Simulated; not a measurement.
# Li4Ge2Zr, a composed functional: a self-consistent calculation at fixed positions

Program: an electronic-structure code (development build), plane waves with its own PAW datasets. The cell is disordered. It was generated, and needn't be a real material.

## Input

Lengths are in Å, energies in eV and positions fractional. Keys for the starting density, mixing and convergence are left out.

```yaml
crystal:
  lattice:
    - [4.570169, -0.260011, -1.043555]
    - [-0.250635, 5.705047, -0.725139]
    - [0.778951, 0.063624, 4.645452]
  atoms:
    - { symbol: Li, position: [0.854294, 0.404208, 0.236162] }
    - { symbol: Li, position: [0.194755, 0.385586, 0.667436] }
    - { symbol: Li, position: [0.072259, 0.056679, 0.988502] }
    - { symbol: Li, position: [0.974496, 0.89565, 0.464088] }
    - { symbol: Ge, position: [0.534355, 0.022955, 0.741317] }
    - { symbol: Ge, position: [0.700914, 0.445242, 0.733708] }
    - { symbol: Zr, position: [0.428166, 0.713885, 0.154765] }
kpoints:
  mp_grid: { grid: [4, 3, 4], shift: [0.0, 0.5, 0.5] }
magnetization:
  spin_polarized: false
scf:
  occupations: { method: fermi_dirac }
  lower_state_search: "off"
hamiltonian:
  pseudopotentials: { kind: paw }
  xc: { exchange: { rpbe: 0.23, pbe: 0.77 }, correlation: pbe }
basis:
  ecutwfc: 420
```

## Result

- Free energy: -13596.7493 eV per cell, -1942.3928 eV per atom (its zero depends on the PAW datasets)
- Energy extrapolated to zero smearing: -13596.6763 eV per cell
- Valence electrons: 52
- k-points at the start of the run: 24
- Spin: not polarised

Electrons near each atom are the smooth valence density's integral over a sphere (radii in Å: Li 1.40, Ge 1.40, Zr 1.40). The spheres may overlap, only waves up to 11 Å⁻¹ are summed, and the values aren't ionic charges.

| Atom | Electrons |
|---|---|
| Li 1 | 2.92 |
| Li 2 | 3.00 |
| Li 3 | 2.82 |
| Li 4 | 2.78 |
| Ge 5 | 12.94 |
| Ge 6 | 13.00 |
| Zr 7 | 9.89 |

Long-wave Fourier components of the smooth valence density, as its integral over the cell times exp(-iG·r), in electrons:

| h k l | d, Å | Re | Im |
|---|---|---|---|
| 0 1 0 | 5.699 | -1.17 | 0.95 |
| 1 0 0 | 4.673 | -16.3 | 9.07 |
| 0 0 1 | 4.667 | 2.13 | 15.8 |
| 0 1 -1 | 3.850 | -11.2 | 1.20 |
| 1 -1 0 | 3.758 | -10.2 | -2.94 |
| 1 1 0 | 3.485 | 1.60 | -11.0 |
| 1 0 -1 | 3.420 | 8.16 | 6.27 |
| 0 1 1 | 3.412 | 11.2 | 4.68 |
| 1 0 1 | 3.196 | -13.3 | -11.7 |
| 1 1 -1 | 2.977 | 4.45 | 2.42 |
| 1 -1 1 | 2.966 | 10.8 | -2.89 |
| 1 -1 -1 | 2.890 | -11.2 | 10.4 |
| 0 2 0 | 2.850 | 14.2 | 5.01 |
| 1 1 1 | 2.638 | 1.13 | -11.6 |

This state isn't known to be the ground state.
